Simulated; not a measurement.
# Os2F8O4Li2, PBE: a self-consistent calculation at fixed positions

Program: an electronic-structure code (development build), plane waves with its own PAW datasets. The cell is a known structure type with other elements put in, then strained and with its atoms displaced. It was generated, and needn't be a real material.

## Input

Lengths are in Å, energies in eV and positions fractional. Keys for the starting density, mixing and convergence are left out.

```yaml
crystal:
  lattice:
    - [4.854766, 0.018421, -0.094566]
    - [0.018421, 4.868169, 0.017221]
    - [-0.177649, 0.032351, 9.121948]
  atoms:
    - { symbol: Os, position: [0.995769, 0.501516, 0.782524] }
    - { symbol: Os, position: [0.508583, 0.013552, 0.228784] }
    - { symbol: F, position: [0.230218, 0.270964, 0.254752] }
    - { symbol: F, position: [0.261907, 0.775486, 0.743036] }
    - { symbol: F, position: [0.772592, 0.716166, 0.257969] }
    - { symbol: F, position: [0.724813, 0.224928, 0.735838] }
    - { symbol: F, position: [0.188261, 0.316348, 0.592834] }
    - { symbol: F, position: [0.319014, 0.810491, 0.400012] }
    - { symbol: F, position: [0.808167, 0.685599, 0.602382] }
    - { symbol: F, position: [0.676463, 0.179354, 0.400638] }
    - { symbol: O, position: [0.186755, 0.307677, 0.890962] }
    - { symbol: O, position: [0.302302, 0.793325, 0.099347] }
    - { symbol: O, position: [0.797467, 0.679712, 0.899549] }
    - { symbol: O, position: [0.699797, 0.194387, 0.10117] }
    - { symbol: Li, position: [0.996953, 0.512291, 0.418765] }
    - { symbol: Li, position: [0.498866, 0.996095, 0.580374] }
kpoints:
  mp_grid: { grid: [4, 4, 2], shift: [0.0, 0.5, 0.0] }
magnetization:
  spin_polarized: false
scf:
  occupations: { method: fermi_dirac }
  lower_state_search: "off"
hamiltonian:
  pseudopotentials: { kind: paw }
  xc: pbe
basis:
  ecutwfc: 420
```

## Result

- Free energy: -31911.3562 eV per cell, -1994.4598 eV per atom (its zero depends on the PAW datasets)
- Energy extrapolated to zero smearing: -31911.2000 eV per cell
- Valence electrons: 118
- k-points at the start of the run: 16
- Spin: not polarised

Electrons near each atom are the smooth valence density's integral over a sphere (radii in Å: Os 1.40, F 0.96, O 0.95, Li 1.40). The spheres may overlap, only waves up to 11 Å⁻¹ are summed, and the values aren't ionic charges.

| Atom | Electrons |
|---|---|
| Os 1 | 16.43 |
| Os 2 | 15.82 |
| F 3 | 6.73 |
| F 4 | 6.70 |
| F 5 | 6.70 |
| F 6 | 6.70 |
| F 7 | 6.68 |
| F 8 | 6.70 |
| F 9 | 6.71 |
| F 10 | 6.74 |
| O 11 | 5.78 |
| O 12 | 5.47 |
| O 13 | 5.65 |
| O 14 | 5.57 |
| Li 15 | 2.90 |
| Li 16 | 2.94 |

Long-wave Fourier components of the smooth valence density, as its integral over the cell times exp(-iG·r), in electrons:

| h k l | d, Å | Re | Im |
|---|---|---|---|
| 0 0 1 | 9.117 | -4.97 | -0.14 |
| 0 1 0 | 4.868 | -1.09 | -0.51 |
| 1 0 0 | 4.852 | -0.38 | 1.04 |
| 0 0 2 | 4.558 | -30.6 | 1.04 |
| 1 0 -1 | 4.354 | 1.42 | -27.0 |
| 0 1 1 | 4.307 | -2.30 | -26.2 |
| 0 1 -1 | 4.281 | -0.55 | 26.4 |
| 1 0 1 | 4.215 | 1.69 | 27.1 |
| 1 1 0 | 3.450 | -29.7 | 1.00 |
| 1 -1 0 | 3.423 | -29.8 | -1.02 |
| 1 0 -2 | 3.389 | -0.59 | -7.99 |
| 0 1 2 | 3.340 | -1.15 | -6.73 |
| 0 1 -2 | 3.315 | 0.29 | 8.31 |
| 1 0 2 | 3.259 | 0.55 | 6.18 |

This state isn't known to be the ground state.
